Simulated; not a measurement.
# NaWSe3, a composed functional: a self-consistent calculation at fixed positions

Program: an electronic-structure code (development build), plane waves with its own PAW datasets. The cell is a known structure type with other elements put in, at an estimated volume. It was generated, and needn't be a real material.

## Input

Lengths are in Å, energies in eV and positions fractional. Keys for the starting density, mixing and convergence are left out.

```yaml
crystal:
  lattice:
    - [4.80146333, 0.0, 0.0]
    - [0.0, 4.80146333, 0.0]
    - [0.0, 0.0, 4.80146333]
  atoms:
    - { symbol: Na, position: [0.0, 0.0, 0.0] }
    - { symbol: W, position: [0.5, 0.5, 0.5] }
    - { symbol: Se, position: [0.5, 0.5, 0.0] }
    - { symbol: Se, position: [0.0, 0.5, 0.5] }
    - { symbol: Se, position: [0.5, 0.0, 0.5] }
kpoints:
  mp_grid: { grid: [4, 4, 4], shift: [0.0, 0.0, 0.0] }
magnetization:
  spin_polarized: false
scf:
  occupations: { method: fermi_dirac, width: 0.0143 }
  lower_state_search: "off"
hamiltonian:
  pseudopotentials: { kind: paw }
  xc: { exchange: pbe, correlation: lyp }
basis:
  ecutwfc: 420
```

## Result

- Free energy: -28266.2880 eV per cell, -5653.2576 eV per atom (its zero depends on the PAW datasets)
- Energy extrapolated to zero smearing: -28266.2855 eV per cell
- Valence electrons: 71
- k-points at the start of the run: 10
- Spin: not polarised

Electrons near each atom are the smooth valence density's integral over a sphere (radii in Å: Na 1.40, W 1.40, Se 1.40). The spheres may overlap, only waves up to 11 Å⁻¹ are summed, and the values aren't ionic charges.

| Atom | Electrons |
|---|---|
| Na 1 | 8.10 |
| W 2 | 12.76 |
| Se 3 | 15.32 |
| Se 4 | 15.32 |
| Se 5 | 15.32 |

Long-wave Fourier components of the smooth valence density, as its integral over the cell times exp(-iG·r), in electrons:

| h k l | d, Å | Re | Im |
|---|---|---|---|
| 0 0 1 | 4.801 | -16.5 | 0.00 |
| 0 1 0 | 4.801 | -16.5 | 0.00 |
| 1 0 0 | 4.801 | -16.5 | 0.00 |
| 0 1 1 | 3.395 | 3.37 | 0.00 |
| 0 1 -1 | 3.395 | 3.37 | 0.00 |
| 1 0 1 | 3.395 | 3.37 | 0.00 |
| 1 0 -1 | 3.395 | 3.37 | 0.00 |
| 1 1 0 | 3.395 | 3.37 | 0.00 |
| 1 -1 0 | 3.395 | 3.37 | 0.00 |
| 1 1 1 | 2.772 | 30.8 | 0.00 |
| 1 1 -1 | 2.772 | 30.8 | 0.00 |
| 1 -1 1 | 2.772 | 30.8 | 0.00 |
| 1 -1 -1 | 2.772 | 30.8 | 0.00 |
| 0 0 2 | 2.401 | 39.1 | 0.00 |

This state isn't known to be the ground state.
